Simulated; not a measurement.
# Cl6Br5Sb, PBE: a self-consistent calculation at fixed positions

Program: an electronic-structure code (development build), plane waves with its own PAW datasets. The cell is a known structure type with other elements put in, then strained and with its atoms displaced. It was generated, and needn't be a real material.

## Input

Lengths are in Å, energies in eV and positions fractional. Keys for the starting density, mixing and convergence are left out.

```yaml
crystal:
  lattice:
    - [7.232636, -0.030039, -0.104336]
    - [1.098933, 7.022074, 0.005387]
    - [0.846334, 0.146367, 7.671396]
  atoms:
    - { symbol: Cl, position: [0.701096, 0.702668, 0.443271] }
    - { symbol: Cl, position: [0.289499, 0.308015, 0.54486] }
    - { symbol: Cl, position: [0.859287, 0.235748, 0.478974] }
    - { symbol: Cl, position: [0.147795, 0.787856, 0.521258] }
    - { symbol: Br, position: [0.494749, 0.245711, 0.897723] }
    - { symbol: Br, position: [0.527772, 0.755274, 0.081083] }
    - { symbol: Sb, position: [0.012336, 0.501125, 0.50578] }
    - { symbol: Br, position: [0.644597, 0.234867, 0.155371] }
    - { symbol: Br, position: [0.349052, 0.768373, 0.824585] }
    - { symbol: Br, position: [0.975528, 0.018101, 0.002898] }
    - { symbol: Cl, position: [0.122455, 0.467257, 0.199851] }
    - { symbol: Cl, position: [0.89509, 0.523447, 0.807734] }
kpoints:
  mp_grid: { grid: [3, 3, 3], shift: [0.0, 0.0, 0.0] }
magnetization:
  spin_polarized: false
scf:
  occupations: { method: fermi_dirac }
  lower_state_search: "off"
hamiltonian:
  pseudopotentials: { kind: paw }
  xc: pbe
basis:
  ecutwfc: 420
```

## Result

- Free energy: -26880.1173 eV per cell, -2240.0098 eV per atom (its zero depends on the PAW datasets)
- Energy extrapolated to zero smearing: -26880.0702 eV per cell
- Valence electrons: 92
- k-points at the start of the run: 14
- Spin: not polarised

Electrons near each atom are the smooth valence density's integral over a sphere (radii in Å: Cl 1.28, Br 1.40, Sb 1.40). The spheres may overlap, only waves up to 11 Å⁻¹ are summed, and the values aren't ionic charges.

| Atom | Electrons |
|---|---|
| Cl 1 | 6.12 |
| Cl 2 | 6.24 |
| Cl 3 | 6.21 |
| Cl 4 | 6.17 |
| Br 5 | 5.93 |
| Br 6 | 5.88 |
| Sb 7 | 13.20 |
| Br 8 | 5.85 |
| Br 9 | 5.82 |
| Br 10 | 5.77 |
| Cl 11 | 6.17 |
| Cl 12 | 6.17 |

Long-wave Fourier components of the smooth valence density, as its integral over the cell times exp(-iG·r), in electrons:

| h k l | d, Å | Re | Im |
|---|---|---|---|
| 0 0 1 | 7.682 | -11.3 | 0.90 |
| 1 0 0 | 7.122 | 13.9 | -0.18 |
| 0 1 0 | 7.025 | -19.8 | -0.84 |
| 1 0 1 | 5.477 | -14.7 | 3.23 |
| 1 1 0 | 5.417 | -9.78 | 0.63 |
| 0 1 1 | 5.243 | 12.8 | -0.98 |
| 0 1 -1 | 5.127 | 18.7 | -0.51 |
| 1 0 -1 | 5.001 | -23.8 | 2.80 |
| 1 -1 0 | 4.668 | -17.1 | 2.77 |
| 1 1 1 | 4.619 | 17.3 | 0.55 |
| 1 1 -1 | 4.257 | 11.0 | -0.33 |
| 1 -1 1 | 4.071 | 15.5 | -1.93 |
| 1 -1 -1 | 3.913 | -1.57 | 1.93 |
| 0 0 2 | 3.841 | 22.5 | -0.01 |

This state isn't known to be the ground state.
